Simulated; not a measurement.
# Lu2Pt2O2, r2SCAN: a self-consistent calculation at fixed positions

Program: an electronic-structure code (development build), plane waves with its own PAW datasets. The cell is a known structure type with other elements put in, at an estimated volume. It was generated, and needn't be a real material.

## Input

Lengths are in Å, energies in eV and positions fractional. Keys for the starting density, mixing and convergence are left out.

```yaml
crystal:
  lattice:
    - [3.328515, 0.0, 0.0]
    - [0.0, 3.328515, 0.0]
    - [0.0, 0.0, 7.926843]
  atoms:
    - { symbol: Lu, position: [0.75, 0.75, 0.38386] }
    - { symbol: Lu, position: [0.25, 0.25, 0.61614] }
    - { symbol: Pt, position: [0.25, 0.25, 0.17918] }
    - { symbol: Pt, position: [0.75, 0.75, 0.82082] }
    - { symbol: O, position: [0.75, 0.25, 0.5] }
    - { symbol: O, position: [0.25, 0.75, 0.5] }
kpoints:
  mp_grid: { grid: [5, 5, 3], shift: [0.0, 0.0, 0.0] }
magnetization:
  spin_polarized: false
scf:
  occupations: { method: cold, width: 0.1879 }
  lower_state_search: "off"
hamiltonian:
  pseudopotentials: { kind: paw }
  xc: r2scan
basis:
  ecutwfc: 500
```

## Result

- Free energy: -55697.8864 eV per cell, -9282.9811 eV per atom (its zero depends on the PAW datasets)
- Energy extrapolated to zero smearing: -55697.8860 eV per cell
- Valence electrons: 98
- k-points at the start of the run: 12
- Spin: not polarised

Electrons near each atom are the smooth valence density's integral over a sphere (radii in Å: Lu 1.40, Pt 1.40, O 0.95). The spheres may overlap, only waves up to 11 Å⁻¹ are summed, and the values aren't ionic charges.

| Atom | Electrons |
|---|---|
| Lu 1 | 24.56 |
| Lu 2 | 24.56 |
| Pt 3 | 16.87 |
| Pt 4 | 16.87 |
| O 5 | 6.25 |
| O 6 | 6.25 |

Long-wave Fourier components of the smooth valence density, as its integral over the cell times exp(-iG·r), in electrons:

| h k l | d, Å | Re | Im |
|---|---|---|---|
| 0 0 1 | 7.927 | -32.0 | 0.00 |
| 0 0 2 | 3.963 | -2.30 | 0.00 |
| 0 1 1 | 3.069 | 3.20 | 0.00 |
| 0 1 -1 | 3.069 | -3.20 | 0.00 |
| 1 0 1 | 3.069 | 3.20 | 0.00 |
| 1 0 -1 | 3.069 | -3.20 | 0.00 |
| 0 0 3 | 2.642 | -8.32 | 0.00 |
| 0 1 2 | 2.549 | -45.1 | 0.00 |
| 0 1 -2 | 2.549 | 45.1 | 0.00 |
| 1 0 2 | 2.549 | -45.1 | 0.00 |
| 1 0 -2 | 2.549 | 45.1 | 0.00 |
| 1 1 0 | 2.354 | -38.2 | 0.00 |
| 1 -1 0 | 2.354 | 38.2 | 0.00 |
| 1 1 1 | 2.256 | 7.03 | 0.00 |

This state isn't known to be the ground state.
